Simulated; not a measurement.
# C2Al6N2, PBE: a self-consistent calculation at fixed positions

Program: an electronic-structure code (development build), plane waves with its own PAW datasets. The cell is a crystal's, with a point defect. It was generated, and needn't be a real material.

## Input

Lengths are in Å, energies in eV and positions fractional. Keys for the starting density, mixing and convergence are left out.

```yaml
crystal:
  lattice:
    - [1.755759, 2.686547, 0.002314]
    - [-1.616029, 2.605874, 0.001273]
    - [-0.042299, -1.75563, 12.795556]
  atoms:
    - { symbol: C, position: [0.002413, 0.917743, 0.002924] }
    - { symbol: Al, position: [0.859008, 0.816734, 0.421217] }
    - { symbol: Al, position: [0.14478, 0.240611, 0.574743] }
    - { symbol: Al, position: [0.685336, 0.759006, 0.071918] }
    - { symbol: Al, position: [0.308728, 0.326217, 0.927476] }
    - { symbol: C, position: [0.175557, 0.1219, 0.403589] }
    - { symbol: Al, position: [0.065984, 0.106564, 0.24082] }
    - { symbol: Al, position: [0.947658, 0.95541, 0.757271] }
    - { symbol: "N", position: [0.727941, 0.764585, 0.215402] }
    - { symbol: "N", position: [0.242305, 0.283212, 0.775887] }
kpoints:
  mp_grid: { grid: [6, 6, 2], shift: [0.0, 0.0, 0.5] }
magnetization:
  spin_polarized: false
scf:
  occupations: { method: fermi_dirac }
  lower_state_search: "off"
hamiltonian:
  pseudopotentials: { kind: paw }
  xc: pbe
basis:
  ecutwfc: 420
```

## Result

- Free energy: -4494.0182 eV per cell, -449.4018 eV per atom (its zero depends on the PAW datasets)
- Energy extrapolated to zero smearing: -4493.9748 eV per cell
- Valence electrons: 36
- k-points at the start of the run: 36
- Spin: not polarised

Electrons near each atom are the smooth valence density's integral over a sphere (radii in Å: C 1.06, Al 1.40, N 1.02). The spheres may overlap, only waves up to 11 Å⁻¹ are summed, and the values aren't ionic charges.

| Atom | Electrons |
|---|---|
| C 1 | 4.16 |
| Al 2 | 3.47 |
| Al 3 | 2.12 |
| Al 4 | 3.60 |
| Al 5 | 3.03 |
| C 6 | 4.22 |
| Al 7 | 3.34 |
| Al 8 | 3.45 |
| N 9 | 5.20 |
| N 10 | 5.19 |

Long-wave Fourier components of the smooth valence density, as its integral over the cell times exp(-iG·r), in electrons:

| h k l | d, Å | Re | Im |
|---|---|---|---|
| 0 0 1 | 12.797 | 2.83 | -2.30 |
| 0 0 2 | 6.398 | -2.73 | 2.85 |
| 0 0 3 | 4.266 | -0.56 | -3.70 |
| 0 0 4 | 3.199 | 6.21 | 2.18 |
| 1 0 0 | 2.900 | 4.32 | -2.25 |
| 1 0 -1 | 2.875 | -5.07 | 2.02 |
| 1 0 1 | 2.784 | 6.33 | 1.79 |
| 0 1 0 | 2.771 | 3.90 | -0.38 |
| 0 1 -1 | 2.750 | -5.42 | 4.79 |
| 1 0 -2 | 2.718 | -2.06 | -1.76 |
| 0 1 1 | 2.669 | 5.87 | 0.57 |
| 1 1 -1 | 2.637 | 3.01 | 2.44 |
| 1 1 0 | 2.619 | -5.21 | -0.56 |
| 0 1 -2 | 2.612 | -1.48 | -0.24 |

This state isn't known to be the ground state.
